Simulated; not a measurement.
# CdHgSe2, Hartree-Fock: a self-consistent calculation at fixed positions

Program: an electronic-structure code (development build), plane waves with its own PAW datasets. The cell is a known structure type with other elements put in, at an estimated volume. It was generated, and needn't be a real material.

## Input

Lengths are in Å, energies in eV and positions fractional. Keys for the starting density, mixing and convergence are left out.

```yaml
crystal:
  lattice:
    - [3.431622, 1.996622, 0.0]
    - [3.431622, -1.996622, 0.0]
    - [0.149469, 0.0, -6.795664]
  atoms:
    - { symbol: Cd, position: [0.0, 0.0, 0.0] }
    - { symbol: Hg, position: [0.5, 0.5, 0.5] }
    - { symbol: Se, position: [0.3343, 0.3343, 0.2067] }
    - { symbol: Se, position: [0.6657, 0.6657, 0.7933] }
kpoints:
  mp_grid: { grid: [3, 3, 2], shift: [0, 0, 0] }
magnetization:
  spin_polarized: false
scf:
  occupations: { method: fermi_dirac, width: 0.0558 }
hamiltonian:
  pseudopotentials: { kind: paw }
  xc: hf
basis:
  ecutwfc: 420
```

## Result

The hybrid ran on the mesh above. Its free energy and density were then corrected to a 5×5×3 mesh, by adding the change that a PBE run showed between the two meshes.

- Free energy: -32739.3255 eV per cell, -8184.8314 eV per atom (its zero depends on the PAW datasets)
- Valence electrons: 72
- k-points at the start of the run: 8
- Spin: not polarised

Electrons near each atom are the smooth valence density's integral over a sphere (radii in Å: Cd 1.40, Hg 1.40, Se 1.40). The spheres may overlap, only waves up to 11 Å⁻¹ are summed, and the values aren't ionic charges.

| Atom | Electrons |
|---|---|
| Cd 1 | 18.73 |
| Hg 2 | 18.76 |
| Se 3 | 15.36 |
| Se 4 | 15.36 |

Long-wave Fourier components of the smooth valence density, as its integral over the cell times exp(-iG·r), in electrons:

| h k l | d, Å | Re | Im |
|---|---|---|---|
| 0 0 1 | 6.796 | 8.19 | 0.00 |
| 0 1 0 | 3.451 | -11.3 | 0.00 |
| 1 0 0 | 3.451 | -11.3 | 0.00 |
| 1 1 0 | 3.431 | 16.8 | 0.00 |
| 0 0 2 | 3.398 | 7.81 | 0.00 |
| 0 1 1 | 3.091 | 4.96 | 0.00 |
| 1 0 1 | 3.091 | 4.96 | 0.00 |
| 1 1 1 | 3.090 | 16.8 | 0.00 |
| 0 1 -1 | 3.064 | 41.8 | 0.00 |
| 1 0 -1 | 3.064 | 41.8 | 0.00 |
| 1 1 -1 | 3.036 | -20.4 | 0.00 |
| 1 1 2 | 2.441 | 38.2 | 0.00 |
| 0 1 2 | 2.435 | 0.95 | 0.00 |
| 1 0 2 | 2.435 | 0.95 | 0.00 |

This state isn't known to be the ground state.
